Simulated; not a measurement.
# YbSe, PBE: a self-consistent calculation at fixed positions

Program: an electronic-structure code (development build), plane waves with its own PAW datasets. The cell matches entry 1010894 of the Crystallography Open Database, at 1.060 times its volume per atom.

## Input

Lengths are in Å, energies in eV and positions fractional. Keys for the starting density, mixing and convergence are left out.

```yaml
crystal:
  lattice:
    - [0.0, 2.990681, 2.990681]
    - [2.990681, 0.0, 2.990681]
    - [2.990681, 2.990681, 0.0]
  atoms:
    - { symbol: Yb, position: [0.5, 0.5, 0.5] }
    - { symbol: Se, position: [0.0, 0.0, 0.0] }
kpoints:
  mp_grid: { grid: [5, 5, 5], shift: [0.0, 0.0, 0.0] }
magnetization:
  spin_polarized: false
scf:
  occupations: { method: fermi_dirac }
  lower_state_search: "off"
hamiltonian:
  pseudopotentials: { kind: paw }
  xc: pbe
basis:
  ecutwfc: 420
```

## Result

- Free energy: -19267.9626 eV per cell, -9633.9813 eV per atom (its zero depends on the PAW datasets)
- Energy extrapolated to zero smearing: -19267.9335 eV per cell
- Valence electrons: 40
- k-points at the start of the run: 10
- Spin: not polarised

Electrons near each atom are the smooth valence density's integral over a sphere (radii in Å: Yb 1.40, Se 1.40). The spheres may overlap, only waves up to 11 Å⁻¹ are summed, and the values aren't ionic charges.

| Atom | Electrons |
|---|---|
| Yb 1 | 22.02 |
| Se 2 | 15.16 |

Long-wave Fourier components of the smooth valence density, as its integral over the cell times exp(-iG·r), in electrons:

| h k l | d, Å | Re | Im |
|---|---|---|---|
| 0 0 1 | 3.453 | -5.85 | 0.00 |
| 0 1 0 | 3.453 | -5.85 | 0.00 |
| 1 0 0 | 3.453 | -5.85 | 0.00 |
| 1 1 1 | 3.453 | -5.85 | 0.00 |
| 0 1 1 | 2.991 | 27.4 | 0.00 |
| 1 0 1 | 2.991 | 27.4 | 0.00 |
| 1 1 0 | 2.991 | 27.4 | 0.00 |
| 1 2 1 | 2.115 | 20.9 | 0.00 |
| 2 1 1 | 2.115 | 20.9 | 0.00 |
| 0 1 -1 | 2.115 | 20.9 | 0.00 |
| 1 0 -1 | 2.115 | 20.9 | 0.00 |
| 1 1 2 | 2.115 | 20.9 | 0.00 |
| 1 -1 0 | 2.115 | 20.9 | 0.00 |
| 0 1 2 | 1.803 | -3.70 | 0.00 |

This state isn't known to be the ground state.
